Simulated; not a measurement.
# Bi4MnS7, PBE: a self-consistent calculation at fixed positions

Program: an electronic-structure code (development build), plane waves with its own PAW datasets. The cell matches entry 4508260 of the Crystallography Open Database, at 0.988 times its volume per atom.

## Input

Lengths are in Å, energies in eV and positions fractional. Keys for the starting density, mixing and convergence are left out.

```yaml
crystal:
  lattice:
    - [0.0, 3.954469, 0.0]
    - [6.432736, -1.977234, 0.0]
    - [3.001402, 0.0, -11.396102]
  atoms:
    - { symbol: Bi, position: [0.12159, 0.24318, 0.07234] }
    - { symbol: Bi, position: [0.87841, 0.75682, 0.92766] }
    - { symbol: Bi, position: [0.3212, 0.6424, 0.33743] }
    - { symbol: Bi, position: [0.6788, 0.3576, 0.66257] }
    - { symbol: Mn, position: [0.0, 0.0, 0.5] }
    - { symbol: S, position: [0.969, 0.938, 0.3005] }
    - { symbol: S, position: [0.031, 0.062, 0.6995] }
    - { symbol: S, position: [0.2574, 0.5148, 0.8559] }
    - { symbol: S, position: [0.7426, 0.4852, 0.1441] }
    - { symbol: S, position: [0.351, 0.702, 0.5473] }
    - { symbol: S, position: [0.649, 0.298, 0.4527] }
    - { symbol: S, position: [0.5, 0.0, 0.0] }
kpoints:
  mp_grid: { grid: [5, 3, 2], shift: [0.5, 0.5, 0.5] }
magnetization:
  spin_polarized: false
scf:
  occupations: { method: fermi_dirac }
  lower_state_search: "off"
hamiltonian:
  pseudopotentials: { kind: paw }
  xc: pbe
basis:
  ecutwfc: 420
```

## Result

- Free energy: -59801.7669 eV per cell, -4983.4806 eV per atom (its zero depends on the PAW datasets)
- Energy extrapolated to zero smearing: -59801.6235 eV per cell
- Valence electrons: 117
- k-points at the start of the run: 15
- Spin: not polarised

Electrons near each atom are the smooth valence density's integral over a sphere (radii in Å: Bi 1.40, Mn 1.40, S 1.32). The spheres may overlap, only waves up to 11 Å⁻¹ are summed, and the values aren't ionic charges.

| Atom | Electrons |
|---|---|
| Bi 1 | 12.68 |
| Bi 2 | 12.68 |
| Bi 3 | 12.66 |
| Bi 4 | 12.66 |
| Mn 5 | 14.06 |
| S 6 | 5.29 |
| S 7 | 5.29 |
| S 8 | 5.26 |
| S 9 | 5.26 |
| S 10 | 5.25 |
| S 11 | 5.25 |
| S 12 | 5.31 |

Long-wave Fourier components of the smooth valence density, as its integral over the cell times exp(-iG·r), in electrons:

| h k l | d, Å | Re | Im |
|---|---|---|---|
| 0 0 1 | 11.396 | -5.57 | 0.00 |
| 0 1 0 | 6.221 | 0.34 | 0.00 |
| 0 1 1 | 6.160 | 0.07 | 0.00 |
| 0 0 2 | 5.698 | 19.9 | 0.00 |
| 0 1 -1 | 4.955 | -10.9 | 0.00 |
| 0 1 2 | 4.864 | -13.8 | 0.00 |
| 0 0 3 | 3.799 | 9.82 | 0.00 |
| 1 0 0 | 3.769 | 16.0 | 0.00 |
| 1 -1 0 | 3.769 | 16.0 | 0.00 |
| 0 1 -2 | 3.753 | 42.6 | 0.00 |
| 0 1 3 | 3.686 | -30.9 | 0.00 |
| 1 -1 -1 | 3.663 | -8.76 | 0.00 |
| 1 0 1 | 3.663 | -8.76 | 0.00 |
| 1 0 -1 | 3.498 | 14.1 | 0.00 |

This state isn't known to be the ground state.
